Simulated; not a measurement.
# In2Tm4, r2SCAN: a self-consistent calculation at fixed positions

Program: an electronic-structure code (development build), plane waves with its own PAW datasets. The cell matches entry 1538933 of the Crystallography Open Database, at 0.996 times its volume per atom.

## Input

Lengths are in Å, energies in eV and positions fractional. Keys for the starting density, mixing and convergence are left out.

```yaml
crystal:
  lattice:
    - [5.26714506, 0.0, 0.0]
    - [-2.63357253, 4.56148345, 0.0]
    - [0.0, 0.0, 6.61239429]
  atoms:
    - { symbol: In, position: [0.3333, 0.6667, 0.25] }
    - { symbol: In, position: [0.6666, 0.3333, 0.75] }
    - { symbol: Tm, position: [0.3333, 0.6667, 0.75], spin: 2.0 }
    - { symbol: Tm, position: [0.6666, 0.3333, 0.25], spin: 2.0 }
    - { symbol: Tm, position: [0.0, 0.0, 0.0], spin: 2.0 }
    - { symbol: Tm, position: [0.0, 0.0, 0.5], spin: 2.0 }
kpoints:
  mp_grid: { grid: [4, 4, 3], shift: [0.0, 0.0, 0.5] }
magnetization:
  spin_polarized: true
scf:
  occupations: { method: fermi_dirac }
hamiltonian:
  pseudopotentials: { kind: paw }
  xc: r2scan
basis:
  ecutwfc: 500
```

## Result

- Free energy: -62918.2160 eV per cell, -10486.3693 eV per atom (its zero depends on the PAW datasets)
- Energy extrapolated to zero smearing: -62918.0601 eV per cell
- Valence electrons: 118
- k-points at the start of the run: 26 (the crystal's symmetry wasn't imposed)
- Spin: collinear
- Total spin moment of the cell: about 6.3 μB

Electrons near each atom are the smooth valence density's integral over a sphere (radii in Å: In 1.40, Tm 1.40). The spheres may overlap, only waves up to 11 Å⁻¹ are summed, and the values aren't ionic charges. The spin moments are the program's own, from other spheres that don't overlap.

| Atom | Electrons | Spin moment, μB |
|---|---|---|
| In 1 | 11.63 | 0.00 |
| In 2 | 11.63 | 0.00 |
| Tm 3 | 20.76 | 1.58 |
| Tm 4 | 20.76 | 1.58 |
| Tm 5 | 20.75 | 1.56 |
| Tm 6 | 20.75 | 1.55 |

Long-wave Fourier components of the smooth valence density, as its integral over the cell times exp(-iG·r), in electrons:

| h k l | d, Å | Re | Im |
|---|---|---|---|
| 0 1 0 | 4.561 | 8.81 | 0.00 |
| 1 0 0 | 4.561 | 8.80 | -0.01 |
| 1 -1 0 | 4.561 | 8.80 | -0.01 |
| 0 1 1 | 3.755 | -14.7 | 0.00 |
| 0 1 -1 | 3.755 | 14.6 | 0.00 |
| 1 0 1 | 3.755 | 14.6 | 0.01 |
| 1 0 -1 | 3.755 | -14.6 | -0.01 |
| 1 -1 1 | 3.755 | -14.6 | 0.00 |
| 1 -1 -1 | 3.755 | 14.6 | 0.00 |
| 0 0 2 | 3.306 | -16.6 | 0.00 |
| 0 1 2 | 2.677 | 50.5 | 0.00 |
| 0 1 -2 | 2.677 | 50.5 | 0.00 |
| 1 0 2 | 2.677 | 50.5 | 0.00 |
| 1 0 -2 | 2.677 | 50.5 | 0.00 |

This state isn't known to be the ground state. An open f shell has many self-consistent states, and a run often ends in a higher one.
